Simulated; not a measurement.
# Li6Pr2Bi4, PBE: a self-consistent calculation at fixed positions

Program: an electronic-structure code (development build), plane waves with its own PAW datasets. The cell is strained, with displaced atoms. It was generated, and needn't be a real material.

## Input

Lengths are in Å, energies in eV and positions fractional. Keys for the starting density, mixing and convergence are left out.

```yaml
crystal:
  lattice:
    - [7.050643, 4.125023, 0.202296]
    - [-2.320992, 4.074409, -0.047118]
    - [2.563488, 4.127742, 7.252242]
  atoms:
    - { symbol: Li, position: [0.344365, 0.713826, 0.630838] }
    - { symbol: Li, position: [0.836318, 0.166215, 0.636266] }
    - { symbol: Li, position: [0.146716, 0.794349, 0.374432] }
    - { symbol: Li, position: [0.666169, 0.319645, 0.340508] }
    - { symbol: Li, position: [0.256028, 0.24185, 0.500374] }
    - { symbol: Li, position: [0.751027, 0.752957, 0.499022] }
    - { symbol: Pr, position: [0.0025, 0.008591, 0.009531] }
    - { symbol: Pr, position: [0.531331, 0.525169, 0.972451] }
    - { symbol: Bi, position: [0.025198, 0.363382, 0.259024] }
    - { symbol: Bi, position: [0.548913, 0.86814, 0.25553] }
    - { symbol: Bi, position: [0.44576, 0.102183, 0.769924] }
    - { symbol: Bi, position: [0.944674, 0.637186, 0.748642] }
kpoints:
  mp_grid: { grid: [3, 4, 3], shift: [0.5, 0.0, 0.5] }
magnetization:
  spin_polarized: false
scf:
  occupations: { method: fermi_dirac }
  lower_state_search: "off"
hamiltonian:
  pseudopotentials: { kind: paw }
  xc: pbe
basis:
  ecutwfc: 420
```

## Result

- Free energy: -64689.7011 eV per cell, -5390.8084 eV per atom (its zero depends on the PAW datasets)
- Energy extrapolated to zero smearing: -64689.1698 eV per cell
- Valence electrons: 104
- k-points at the start of the run: 19
- Spin: not polarised

Electrons near each atom are the smooth valence density's integral over a sphere (radii in Å: Li 1.40, Pr 1.40, Bi 1.40). The spheres may overlap, only waves up to 11 Å⁻¹ are summed, and the values aren't ionic charges.

| Atom | Electrons |
|---|---|
| Li 1 | 2.77 |
| Li 2 | 2.84 |
| Li 3 | 2.75 |
| Li 4 | 2.82 |
| Li 5 | 2.52 |
| Li 6 | 2.58 |
| Pr 7 | 10.43 |
| Pr 8 | 10.45 |
| Bi 9 | 13.05 |
| Bi 10 | 13.05 |
| Bi 11 | 13.05 |
| Bi 12 | 13.09 |

Long-wave Fourier components of the smooth valence density, as its integral over the cell times exp(-iG·r), in electrons:

| h k l | d, Å | Re | Im |
|---|---|---|---|
| 1 0 1 | 7.252 | -0.07 | -1.38 |
| 0 0 1 | 7.167 | 9.84 | 0.95 |
| 1 0 0 | 6.941 | 0.70 | 4.23 |
| 0 1 0 | 4.484 | 2.46 | 2.86 |
| 0 1 1 | 4.428 | -1.58 | -0.29 |
| 1 0 2 | 4.218 | 0.67 | -6.76 |
| 1 1 1 | 4.087 | -4.74 | -3.78 |
| 2 0 1 | 4.080 | -6.34 | -4.09 |
| 1 -1 0 | 4.043 | -4.40 | -0.28 |
| 1 0 -1 | 4.035 | -2.89 | 3.30 |
| 2 0 2 | 3.626 | -14.1 | -0.85 |
| 1 -1 1 | 3.589 | 41.0 | -0.37 |
| 0 0 2 | 3.583 | -21.2 | 5.30 |
| 1 1 2 | 3.561 | 39.3 | -1.68 |

This state isn't known to be the ground state.
